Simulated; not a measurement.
# Nd2Cu2B2, a composed functional: a self-consistent calculation at fixed positions

Program: an electronic-structure code (development build), plane waves with its own PAW datasets. The cell is disordered. It was generated, and needn't be a real material.

## Input

Lengths are in Å, energies in eV and positions fractional. Keys for the starting density, mixing and convergence are left out.

```yaml
crystal:
  lattice:
    - [4.402389, -0.001838, -0.259406]
    - [-0.921852, 4.393677, -0.219534]
    - [1.304664, -1.462336, 5.328488]
  atoms:
    - { symbol: Nd, position: [0.90526, 0.705409, 0.527636] }
    - { symbol: Nd, position: [0.791262, 0.996164, 0.13076] }
    - { symbol: Cu, position: [0.946737, 0.389523, 0.84863] }
    - { symbol: Cu, position: [0.308029, 0.254625, 0.479313] }
    - { symbol: B, position: [0.238494, 0.715104, 0.115277] }
    - { symbol: B, position: [0.483024, 0.496377, 0.211499] }
kpoints:
  mp_grid: { grid: [4, 4, 4], shift: [0.0, 0.0, 0.5] }
magnetization:
  spin_polarized: false
scf:
  occupations: { method: fermi_dirac }
  lower_state_search: standard
hamiltonian:
  pseudopotentials: { kind: paw }
  xc: { exchange: r2scan, correlation: pbe }
basis:
  ecutwfc: 500
```

## Result

- Free energy: -28255.1735 eV per cell, -4709.1956 eV per atom (its zero depends on the PAW datasets)
- Energy extrapolated to zero smearing: -28254.8781 eV per cell
- Valence electrons: 72
- k-points at the start of the run: 32
- Spin: not polarised

Electrons near each atom are the smooth valence density's integral over a sphere (radii in Å: Nd 1.40, Cu 1.40, B 1.15). The spheres may overlap, only waves up to 11 Å⁻¹ are summed, and the values aren't ionic charges.

| Atom | Electrons |
|---|---|
| Nd 1 | 11.72 |
| Nd 2 | 11.81 |
| Cu 3 | 18.77 |
| Cu 4 | 18.74 |
| B 5 | 2.78 |
| B 6 | 2.73 |

Long-wave Fourier components of the smooth valence density, as its integral over the cell times exp(-iG·r), in electrons:

| h k l | d, Å | Re | Im |
|---|---|---|---|
| 0 0 1 | 5.295 | -7.94 | 1.94 |
| 1 0 0 | 4.291 | 17.9 | 1.84 |
| 0 1 0 | 4.169 | -9.02 | -16.0 |
| 0 1 -1 | 3.949 | -5.61 | 18.1 |
| 1 0 1 | 3.536 | 6.13 | 30.8 |
| 1 -1 1 | 3.311 | -22.6 | 4.77 |
| 1 -1 0 | 3.250 | 4.34 | 0.64 |
| 1 0 -1 | 3.162 | 11.3 | 2.97 |
| 0 1 1 | 2.860 | 5.07 | -8.02 |
| 1 1 0 | 2.784 | -21.0 | 3.31 |
| 0 1 -2 | 2.653 | -12.6 | 9.08 |
| 0 0 2 | 2.647 | 12.6 | 7.55 |
| 1 1 -1 | 2.620 | 0.63 | -4.14 |
| 1 -1 2 | 2.507 | 16.8 | -20.4 |

This state isn't known to be the ground state.
